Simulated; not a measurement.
# Zn2Co4O8, a composed functional: a self-consistent calculation at fixed positions

Program: an electronic-structure code (development build), plane waves with its own PAW datasets. The cell is a known structure type with other elements put in, at an estimated volume. It was generated, and needn't be a real material.

## Input

Lengths are in Å, energies in eV and positions fractional. Keys for the starting density, mixing and convergence are left out.

```yaml
crystal:
  lattice:
    - [0.0, 4.13735143, 4.13735143]
    - [4.13735143, 0.0, 4.13735143]
    - [4.13735143, 4.13735143, 0.0]
  atoms:
    - { symbol: Zn, position: [0.125, 0.125, 0.125] }
    - { symbol: Zn, position: [0.875, 0.875, 0.875] }
    - { symbol: Co, position: [0.5, 0.5, 0.5] }
    - { symbol: Co, position: [0.0, 0.5, 0.5] }
    - { symbol: Co, position: [0.5, 0.5, 0.0] }
    - { symbol: Co, position: [0.5, 0.0, 0.5] }
    - { symbol: O, position: [0.2666, 0.2666, 0.2666] }
    - { symbol: O, position: [0.2998, 0.7334, 0.7334] }
    - { symbol: O, position: [0.2666, 0.2666, 0.7002] }
    - { symbol: O, position: [0.7334, 0.2998, 0.7334] }
    - { symbol: O, position: [0.7002, 0.2666, 0.2666] }
    - { symbol: O, position: [0.7334, 0.7334, 0.7334] }
    - { symbol: O, position: [0.2666, 0.7002, 0.2666] }
    - { symbol: O, position: [0.7334, 0.7334, 0.2998] }
kpoints:
  mp_grid: { grid: [4, 4, 4], shift: [0.0, 0.0, 0.0] }
magnetization:
  spin_polarized: false
scf:
  occupations: { method: cold, width: 0.012 }
  lower_state_search: "off"
hamiltonian:
  pseudopotentials: { kind: paw }
  xc: { exchange: pbe, correlation: vwn5 }
basis:
  ecutwfc: 420
```

## Result

- Free energy: -31928.3282 eV per cell, -2280.5949 eV per atom (its zero depends on the PAW datasets)
- Energy extrapolated to zero smearing: -31928.3282 eV per cell
- Valence electrons: 140
- k-points at the start of the run: 8
- Spin: not polarised

Electrons near each atom are the smooth valence density's integral over a sphere (radii in Å: Zn 1.40, Co 1.39, O 0.95). The spheres may overlap, only waves up to 11 Å⁻¹ are summed, and the values aren't ionic charges.

| Atom | Electrons |
|---|---|
| Zn 1 | 11.44 |
| Zn 2 | 11.44 |
| Co 3 | 17.60 |
| Co 4 | 17.60 |
| Co 5 | 17.60 |
| Co 6 | 17.60 |
| O 7 | 5.72 |
| O 8 | 5.72 |
| O 9 | 5.72 |
| O 10 | 5.72 |
| O 11 | 5.72 |
| O 12 | 5.72 |
| O 13 | 5.72 |
| O 14 | 5.72 |

Long-wave Fourier components of the smooth valence density, as its integral over the cell times exp(-iG·r), in electrons:

| h k l | d, Å | Re | Im |
|---|---|---|---|
| 0 0 1 | 4.777 | -21.9 | 0.00 |
| 0 1 0 | 4.777 | -21.9 | 0.00 |
| 1 0 0 | 4.777 | -21.9 | 0.00 |
| 1 1 1 | 4.777 | 21.9 | 0.00 |
| 0 1 -1 | 2.925 | 18.0 | 0.00 |
| 1 0 -1 | 2.925 | 18.0 | 0.00 |
| 1 1 2 | 2.925 | -18.0 | 0.00 |
| 1 2 1 | 2.925 | -18.0 | 0.00 |
| 1 -1 0 | 2.925 | 18.0 | 0.00 |
| 2 1 1 | 2.925 | -18.0 | 0.00 |
| 0 1 2 | 2.495 | -31.6 | 0.00 |
| 0 2 1 | 2.495 | -31.6 | 0.00 |
| 1 0 2 | 2.495 | -31.6 | 0.00 |
| 1 1 -1 | 2.495 | 31.6 | 0.00 |

This state isn't known to be the ground state.
